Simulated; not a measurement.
# NiBr2, PBE: a self-consistent calculation at fixed positions

Program: an electronic-structure code (development build), plane waves with its own PAW datasets. The cell is a known structure type with other elements put in, then strained and with its atoms displaced. It was generated, and needn't be a real material.

## Input

Lengths are in Å, energies in eV and positions fractional. Keys for the starting density, mixing and convergence are left out.

```yaml
crystal:
  lattice:
    - [3.692226, -0.016852, -0.008014]
    - [-1.860707, 3.173875, 0.007463]
    - [-0.003616, -2.103651, 6.130198]
  atoms:
    - { symbol: Ni, position: [0.014457, 0.981477, 0.974703] }
    - { symbol: Br, position: [0.266849, 0.443106, 0.755394] }
    - { symbol: Br, position: [0.711531, 0.397115, 0.229421] }
kpoints:
  mp_grid: { grid: [6, 6, 3], shift: [0.5, 0.5, 0.5] }
magnetization:
  spin_polarized: false
scf:
  occupations: { method: fermi_dirac }
  lower_state_search: "off"
hamiltonian:
  pseudopotentials: { kind: paw }
  xc: pbe
basis:
  ecutwfc: 420
```

## Result

- Free energy: -11406.6190 eV per cell, -3802.2063 eV per atom (its zero depends on the PAW datasets)
- Energy extrapolated to zero smearing: -11406.5185 eV per cell
- Valence electrons: 32
- k-points at the start of the run: 54
- Spin: not polarised

Electrons near each atom are the smooth valence density's integral over a sphere (radii in Å: Ni 1.38, Br 1.40). The spheres may overlap, only waves up to 11 Å⁻¹ are summed, and the values aren't ionic charges.

| Atom | Electrons |
|---|---|
| Ni 1 | 17.38 |
| Br 2 | 6.11 |
| Br 3 | 6.02 |

Long-wave Fourier components of the smooth valence density, as the integral over the cell of the density times exp(-iG·r), in electrons:

| h k l | d, Å | Re | Im |
|---|---|---|---|
| 0 0 1 | 6.132 | 17.3 | 2.64 |
| 1 -1 0 | 3.157 | 13.7 | -2.93 |
| 1 0 0 | 3.129 | 12.7 | -1.32 |
| 0 1 -1 | 3.118 | 14.1 | -0.42 |
| 0 0 2 | 3.066 | 7.25 | 3.75 |
| 1 -1 1 | 3.020 | 8.30 | 1.51 |
| 1 0 -1 | 3.005 | 7.47 | -3.49 |
| 0 1 0 | 2.995 | 8.57 | -1.14 |
| 1 -1 -1 | 2.634 | 15.6 | -6.48 |
| 1 0 1 | 2.611 | 16.6 | 1.33 |
| 0 1 -2 | 2.605 | 16.1 | -0.95 |
| 1 -1 2 | 2.410 | 11.3 | 1.59 |
| 1 0 -2 | 2.408 | 11.0 | -4.80 |
| 0 1 1 | 2.402 | 10.9 | 2.82 |

This state isn't known to be the ground state. Spin polarisation was switched off, and a magnetic state may lie much lower.
